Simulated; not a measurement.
# Ir8Y4Si8, PBE: a self-consistent calculation at fixed positions

Program: an electronic-structure code (development build), plane waves with its own PAW datasets. The cell is a slab in vacuum. It was generated, and needn't be a real material.

## Input

Lengths are in Å, energies in eV and positions fractional. Keys for the starting density, mixing and convergence are left out.

```yaml
crystal:
  lattice:
    - [4.16062, 0.0, 0.0]
    - [0.001704, 4.09286, 0.0]
    - [0.0, 0.0, 28.726666]
  atoms:
    - { symbol: Ir, position: [0.762331, 0.262842, 0.14959] }
    - { symbol: Ir, position: [0.766765, 0.200007, 0.501402] }
    - { symbol: Ir, position: [0.220029, 0.714775, 0.151148] }
    - { symbol: Ir, position: [0.26079, 0.687188, 0.500264] }
    - { symbol: Ir, position: [0.232663, 0.247265, 0.025245] }
    - { symbol: Ir, position: [0.24041, 0.221873, 0.375405] }
    - { symbol: Ir, position: [0.765905, 0.720715, 0.282573] }
    - { symbol: Ir, position: [0.757492, 0.744586, 0.628034] }
    - { symbol: "Y", position: [0.295, 0.249927, 0.239261] }
    - { symbol: "Y", position: [0.216701, 0.196515, 0.585876] }
    - { symbol: "Y", position: [0.732532, 0.74856, 0.06767] }
    - { symbol: "Y", position: [0.692287, 0.712098, 0.413045] }
    - { symbol: Si, position: [0.754477, 0.230082, 0.329691] }
    - { symbol: Si, position: [0.747663, 0.177399, 0.673395] }
    - { symbol: Si, position: [0.228154, 0.688753, 0.326587] }
    - { symbol: Si, position: [0.267622, 0.68956, 0.675779] }
    - { symbol: Si, position: [0.254846, 0.226472, 0.103472] }
    - { symbol: Si, position: [0.282971, 0.226783, 0.458366] }
    - { symbol: Si, position: [0.736248, 0.755292, 0.19593] }
    - { symbol: Si, position: [0.743234, 0.708111, 0.544859] }
kpoints:
  mp_grid: { grid: [4, 5, 1], shift: [0.0, 0.0, 0.0] }
magnetization:
  spin_polarized: false
scf:
  occupations: { method: fermi_dirac }
  lower_state_search: "off"
hamiltonian:
  pseudopotentials: { kind: paw }
  xc: pbe
basis:
  ecutwfc: 420
```

## Result

- Free energy: -115977.6142 eV per cell, -5798.8807 eV per atom (its zero depends on the PAW datasets)
- Energy extrapolated to zero smearing: -115977.4362 eV per cell
- Valence electrons: 212
- k-points at the start of the run: 11
- Spin: not polarised

Electrons near each atom are the smooth valence density's integral over a sphere (radii in Å: Ir 1.40, Y 1.40, Si 1.40). The spheres may overlap, only waves up to 11 Å⁻¹ are summed, and the values aren't ionic charges.

| Atom | Electrons |
|---|---|
| Ir 1 | 16.20 |
| Ir 2 | 16.25 |
| Ir 3 | 16.20 |
| Ir 4 | 16.28 |
| Ir 5 | 15.88 |
| Ir 6 | 16.33 |
| Ir 7 | 16.30 |
| Ir 8 | 16.34 |
| Y 9 | 8.84 |
| Y 10 | 8.88 |
| Y 11 | 8.81 |
| Y 12 | 8.90 |
| Si 13 | 3.75 |
| Si 14 | 3.43 |
| Si 15 | 3.81 |
| Si 16 | 3.16 |
| Si 17 | 4.10 |
| Si 18 | 4.24 |
| Si 19 | 3.92 |
| Si 20 | 4.09 |

Long-wave Fourier components of the smooth valence density, as its integral over the cell times exp(-iG·r), in electrons:

| h k l | d, Å | Re | Im |
|---|---|---|---|
| 0 0 1 | 28.727 | -42.9 | -67.5 |
| 0 0 2 | 14.363 | 25.0 | -45.7 |
| 0 0 3 | 9.576 | -9.05 | -5.67 |
| 0 0 4 | 7.182 | -8.17 | -6.91 |
| 0 0 5 | 5.745 | -5.88 | -3.40 |
| 0 0 6 | 4.788 | 33.0 | 7.65 |
| 1 0 0 | 4.161 | 3.35 | 0.16 |
| 1 0 1 | 4.118 | -2.99 | -9.59 |
| 1 0 -1 | 4.118 | 7.04 | -9.28 |
| 0 0 7 | 4.104 | -3.43 | -9.73 |
| 0 1 0 | 4.093 | -4.69 | -0.57 |
| 0 1 1 | 4.052 | -7.27 | -4.13 |
| 0 1 -1 | 4.052 | 3.60 | -15.5 |
| 1 0 2 | 3.996 | 10.5 | -19.8 |

This state isn't known to be the ground state.
